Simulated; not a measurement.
# Eu2Ge4Al4B, r2SCAN: a self-consistent calculation at fixed positions

Program: an electronic-structure code (development build), plane waves with its own PAW datasets. The cell is a crystal's, with a point defect. It was generated, and needn't be a real material.

## Input

Lengths are in Å, energies in eV and positions fractional. Keys for the starting density, mixing and convergence are left out.

```yaml
crystal:
  lattice:
    - [6.426645, 3.619798, 0.074982]
    - [-2.165816, 3.660676, 0.015592]
    - [0.051582, 0.061056, 7.304712]
  atoms:
    - { symbol: Eu, position: [0.009179, 0.964486, 0.995788] }
    - { symbol: Eu, position: [0.498859, 0.457577, 0.988226] }
    - { symbol: Ge, position: [0.18394, 0.482674, 0.268541] }
    - { symbol: Ge, position: [0.647328, 0.05266, 0.255841] }
    - { symbol: Ge, position: [0.333585, 0.996831, 0.68803] }
    - { symbol: Ge, position: [0.848881, 0.489073, 0.751567] }
    - { symbol: Al, position: [0.182831, 0.486903, 0.619506] }
    - { symbol: Al, position: [0.680235, 0.047033, 0.629177] }
    - { symbol: Al, position: [0.308315, 0.964971, 0.370639] }
    - { symbol: Al, position: [0.83999, 0.465513, 0.353901] }
    - { symbol: B, position: [0.979955, 0.031626, 0.474408] }
kpoints:
  mp_grid: { grid: [3, 4, 3], shift: [0.0, 0.5, 0.5] }
magnetization:
  spin_polarized: false
scf:
  occupations: { method: fermi_dirac, width: 0.122 }
  lower_state_search: standard
hamiltonian:
  pseudopotentials: { kind: paw }
  xc: r2scan
basis:
  ecutwfc: 500
```

## Result

- Free energy: -37075.7556 eV per cell, -3370.5232 eV per atom (its zero depends on the PAW datasets)
- Energy extrapolated to zero smearing: -37075.5167 eV per cell
- Valence electrons: 105
- k-points at the start of the run: 18
- Spin: not polarised

Electrons near each atom are the smooth valence density's integral over a sphere (radii in Å: Eu 1.40, Ge 1.40, Al 1.40, B 1.15). The spheres may overlap, only waves up to 11 Å⁻¹ are summed, and the values aren't ionic charges.

| Atom | Electrons |
|---|---|
| Eu 1 | 14.70 |
| Eu 2 | 14.71 |
| Ge 3 | 13.26 |
| Ge 4 | 13.13 |
| Ge 5 | 13.33 |
| Ge 6 | 13.11 |
| Al 7 | 2.20 |
| Al 8 | 2.04 |
| Al 9 | 2.33 |
| Al 10 | 2.11 |
| B 11 | 2.37 |

Long-wave Fourier components of the smooth valence density, as its integral over the cell times exp(-iG·r), in electrons:

| h k l | d, Å | Re | Im |
|---|---|---|---|
| 1 0 0 | 7.373 | 1.43 | -3.05 |
| 0 0 1 | 7.303 | 14.5 | -0.07 |
| 1 0 1 | 5.243 | -1.81 | 6.79 |
| 1 0 -1 | 5.136 | 1.20 | 1.70 |
| 0 1 0 | 4.252 | 1.59 | -6.96 |
| 1 -1 0 | 3.718 | -3.57 | -6.65 |
| 0 1 1 | 3.687 | -8.77 | -0.70 |
| 2 0 0 | 3.687 | 2.56 | 0.60 |
| 0 1 -1 | 3.663 | -1.12 | 1.28 |
| 0 0 2 | 3.652 | -16.1 | -1.31 |
| 1 1 0 | 3.650 | 2.99 | 5.68 |
| 2 0 1 | 3.319 | -10.5 | -1.00 |
| 1 -1 1 | 3.318 | 52.6 | -3.21 |
| 1 -1 -1 | 3.309 | -7.96 | -5.33 |

This state isn't known to be the ground state.
